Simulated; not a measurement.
# O8Gd4, r2SCAN: a self-consistent calculation at fixed positions

Program: an electronic-structure code (development build), plane waves with its own PAW datasets. The cell is a known structure type with other elements put in, then strained and with its atoms displaced. It was generated, and needn't be a real material.

## Input

Lengths are in Å, energies in eV and positions fractional. Keys for the starting density, mixing and convergence are left out.

```yaml
crystal:
  lattice:
    - [6.412831, 0.098505, 0.085444]
    - [0.099681, 6.346589, 0.039694]
    - [-3.038424, -0.012957, 5.235359]
  atoms:
    - { symbol: O, position: [0.454226, 0.411861, 0.25398] }
    - { symbol: O, position: [0.550943, 0.899199, 0.254879] }
    - { symbol: O, position: [0.55219, 0.594647, 0.743006] }
    - { symbol: O, position: [0.42487, 0.086274, 0.729185] }
    - { symbol: Gd, position: [0.253121, 0.134004, 0.982694] }
    - { symbol: Gd, position: [0.765967, 0.636821, 0.50048] }
    - { symbol: Gd, position: [0.760268, 0.866591, 0.993195] }
    - { symbol: Gd, position: [0.221884, 0.379365, 0.464563] }
    - { symbol: O, position: [0.984579, 0.17516, 0.173124] }
    - { symbol: O, position: [0.021954, 0.687113, 0.323139] }
    - { symbol: O, position: [0.021123, 0.836209, 0.834729] }
    - { symbol: O, position: [0.010845, 0.349462, 0.686153] }
kpoints:
  mp_grid: { grid: [3, 3, 4], shift: [0.5, 0.5, 0.5] }
magnetization:
  spin_polarized: false
scf:
  occupations: { method: gaussian, width: 0.0397 }
  lower_state_search: standard
hamiltonian:
  pseudopotentials: { kind: paw }
  xc: r2scan
basis:
  ecutwfc: 500
```

## Result

- Free energy: -41910.3781 eV per cell, -3492.5315 eV per atom (its zero depends on the PAW datasets)
- Energy extrapolated to zero smearing: -41910.3781 eV per cell
- Valence electrons: 120
- k-points at the start of the run: 18
- Spin: not polarised

Electrons near each atom are the smooth valence density's integral over a sphere (radii in Å: O 0.95, Gd 1.40). The spheres may overlap, only waves up to 11 Å⁻¹ are summed, and the values aren't ionic charges.

| Atom | Electrons |
|---|---|
| O 1 | 5.55 |
| O 2 | 5.57 |
| O 3 | 5.53 |
| O 4 | 5.56 |
| Gd 5 | 15.78 |
| Gd 6 | 15.79 |
| Gd 7 | 15.78 |
| Gd 8 | 15.82 |
| O 9 | 5.58 |
| O 10 | 5.62 |
| O 11 | 5.58 |
| O 12 | 5.63 |

Long-wave Fourier components of the smooth valence density, as its integral over the cell times exp(-iG·r), in electrons:

| h k l | d, Å | Re | Im |
|---|---|---|---|
| 0 1 0 | 6.344 | -0.78 | 2.13 |
| 1 0 0 | 5.587 | 6.00 | -1.85 |
| 1 0 -1 | 5.369 | -0.76 | 0.23 |
| 0 0 1 | 5.275 | -0.28 | -0.99 |
| 1 1 0 | 4.263 | -42.4 | 0.29 |
| 1 1 -1 | 4.138 | -1.78 | 1.55 |
| 1 -1 0 | 4.126 | 38.2 | 0.47 |
| 0 1 1 | 4.081 | 37.5 | 1.61 |
| 1 -1 -1 | 4.060 | -1.30 | -1.49 |
| 0 1 -1 | 4.032 | 39.2 | -4.10 |
| 2 0 -1 | 3.202 | -0.29 | 4.26 |
| 0 2 0 | 3.172 | -5.83 | 1.78 |
| 1 0 1 | 3.143 | -1.15 | 0.12 |
| 1 0 -2 | 3.026 | 2.86 | 0.09 |

This state isn't known to be the ground state.
